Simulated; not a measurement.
# Eu2TiH6Au, a composed functional: a self-consistent calculation at fixed positions

Program: an electronic-structure code (development build), plane waves with its own PAW datasets. The cell is a crystal's, with a point defect. It was generated, and needn't be a real material.

## Input

Lengths are in Å, energies in eV and positions fractional. Keys for the starting density, mixing and convergence are left out.

```yaml
crystal:
  lattice:
    - [5.751761, 0.176789, -0.080118]
    - [-2.722776, 4.905504, 0.147105]
    - [-0.059663, 0.092047, 4.329479]
  atoms:
    - { symbol: Eu, position: [0.341118, 0.679956, 0.269471] }
    - { symbol: Eu, position: [0.671008, 0.334774, 0.724264] }
    - { symbol: Ti, position: [0.996499, 0.00134, 0.001216] }
    - { symbol: H, position: [0.833041, 0.194781, 0.246935] }
    - { symbol: H, position: [0.815551, 0.649346, 0.228948] }
    - { symbol: H, position: [0.351016, 0.178846, 0.252862] }
    - { symbol: H, position: [0.194619, 0.834597, 0.756131] }
    - { symbol: H, position: [0.645423, 0.822154, 0.75522] }
    - { symbol: H, position: [0.171729, 0.348866, 0.745314] }
    - { symbol: Au, position: [0.090152, 0.111902, 0.519283] }
kpoints:
  mp_grid: { grid: [4, 4, 4], shift: [0.5, 0.0, 0.0] }
magnetization:
  spin_polarized: false
scf:
  occupations: { method: cold, width: 0.0341 }
  lower_state_search: "off"
hamiltonian:
  pseudopotentials: { kind: paw }
  xc:
    exchange: { pbe: { weight: 1.0, kappa: 1.292, mu: 0.2216 } }
    correlation: pbe
total_charge: -2
basis:
  ecutwfc: 420
```

## Result

- Free energy: -33278.4397 eV per cell, -3327.8440 eV per atom (its zero depends on the PAW datasets)
- Energy extrapolated to zero smearing: -33278.4409 eV per cell
- Valence electrons: 73
- k-points at the start of the run: 32
- Spin: not polarised

Electrons near each atom are the smooth valence density's integral over a sphere (radii in Å: Eu 1.40, Ti 1.40, H 0.66, Au 1.40). The spheres may overlap, only waves up to 11 Å⁻¹ are summed, and the values aren't ionic charges.

| Atom | Electrons |
|---|---|
| Eu 1 | 14.95 |
| Eu 2 | 14.94 |
| Ti 3 | 11.84 |
| H 4 | 0.64 |
| H 5 | 0.64 |
| H 6 | 0.68 |
| H 7 | 0.64 |
| H 8 | 0.63 |
| H 9 | 0.78 |
| Au 10 | 18.74 |

Long-wave Fourier components of the smooth valence density, as its integral over the cell times exp(-iG·r), in electrons:

| h k l | d, Å | Re | Im |
|---|---|---|---|
| 1 0 0 | 5.115 | 10.0 | -7.78 |
| 0 1 0 | 4.983 | 9.86 | -9.71 |
| 1 -1 0 | 4.846 | 11.8 | 2.34 |
| 0 0 1 | 4.325 | -8.72 | 1.64 |
| 0 1 1 | 3.340 | 17.8 | 9.02 |
| 1 0 -1 | 3.309 | 14.5 | 4.80 |
| 1 -1 -1 | 3.304 | -19.0 | -2.77 |
| 1 0 1 | 3.296 | -16.6 | 8.42 |
| 0 1 -1 | 3.197 | -17.6 | 7.79 |
| 1 -1 1 | 3.155 | 12.5 | 0.37 |
| 1 1 0 | 2.956 | 28.4 | -12.8 |
| 2 -1 0 | 2.871 | 34.6 | -4.68 |
| 1 -2 0 | 2.801 | 31.0 | 9.28 |
| 2 0 0 | 2.557 | 0.81 | -8.08 |

A later search on this cell and these settings reached a state 1.7 meV per atom lower, so the state above isn't the ground state.
